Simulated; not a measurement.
# Ho2B4C4, PBE: a self-consistent calculation at fixed positions

Program: an electronic-structure code (development build), plane waves with its own PAW datasets. The cell matches entry 1526167 of the Crystallography Open Database, at 1.024 times its volume per atom.

## Input

Lengths are in Å, energies in eV and positions fractional. Keys for the starting density, mixing and convergence are left out.

```yaml
crystal:
  lattice:
    - [5.38399621, 0.0, 0.0]
    - [0.0, 5.38399621, 0.0]
    - [0.0, 0.0, 3.56429943]
  atoms:
    - { symbol: Ho, position: [0.0, 0.0, 0.0] }
    - { symbol: Ho, position: [0.5, 0.5, 0.0] }
    - { symbol: B, position: [0.3626, 0.8626, 0.5] }
    - { symbol: B, position: [0.1374, 0.3626, 0.5] }
    - { symbol: B, position: [0.6374, 0.1374, 0.5] }
    - { symbol: B, position: [0.8626, 0.6374, 0.5] }
    - { symbol: C, position: [0.162, 0.662, 0.5] }
    - { symbol: C, position: [0.338, 0.162, 0.5] }
    - { symbol: C, position: [0.838, 0.338, 0.5] }
    - { symbol: C, position: [0.662, 0.838, 0.5] }
kpoints:
  mp_grid: { grid: [4, 4, 5], shift: [0.0, 0.0, 0.0] }
magnetization:
  spin_polarized: true
scf:
  occupations: { method: fermi_dirac }
hamiltonian:
  pseudopotentials: { kind: paw }
  xc: pbe
total_charge: 2
basis:
  ecutwfc: 420
```

## Result

- Free energy: -24295.8207 eV per cell, -2429.5821 eV per atom (its zero depends on the PAW datasets)
- Energy extrapolated to zero smearing: -24295.7889 eV per cell
- Valence electrons: 68
- k-points at the start of the run: 42 (the crystal's symmetry wasn't imposed)
- Spin: collinear
- Total spin moment of the cell: about 7.8 μB

Electrons near each atom are the smooth valence density's integral over a sphere (radii in Å: Ho 1.40, B 1.15, C 1.06). The spheres may overlap, only waves up to 11 Å⁻¹ are summed, and the values aren't ionic charges. The spin moments are the program's own, from other spheres that don't overlap.

| Atom | Electrons | Spin moment, μB |
|---|---|---|
| Ho 1 | 18.67 | 3.83 |
| Ho 2 | 18.67 | 3.83 |
| B 3 | 3.64 | 0.01 |
| B 4 | 3.64 | 0.01 |
| B 5 | 3.64 | 0.01 |
| B 6 | 3.64 | 0.01 |
| C 7 | 4.19 | 0.00 |
| C 8 | 4.19 | 0.00 |
| C 9 | 4.19 | 0.00 |
| C 10 | 4.19 | 0.00 |

Long-wave Fourier components of the smooth valence density, as its integral over the cell times exp(-iG·r), in electrons:

| h k l | d, Å | Re | Im |
|---|---|---|---|
| 1 1 0 | 3.807 | 24.7 | 0.00 |
| 1 -1 0 | 3.807 | 24.7 | 0.00 |
| 0 0 1 | 3.564 | 11.8 | 0.00 |
| 0 2 0 | 2.692 | 20.1 | 0.00 |
| 2 0 0 | 2.692 | 20.1 | 0.00 |
| 1 1 1 | 2.602 | 28.1 | 0.00 |
| 1 1 -1 | 2.602 | 28.1 | 0.00 |
| 1 -1 1 | 2.602 | 28.1 | 0.00 |
| 1 -1 -1 | 2.602 | 28.1 | 0.00 |
| 1 2 0 | 2.408 | -2.93 | 0.00 |
| 1 -2 0 | 2.408 | 2.93 | 0.00 |
| 2 1 0 | 2.408 | 2.93 | 0.00 |
| 2 -1 0 | 2.408 | -2.93 | 0.00 |
| 0 2 1 | 2.148 | 23.3 | 0.00 |

This state isn't known to be the ground state. An open f shell has many self-consistent states, and a run often ends in a higher one.
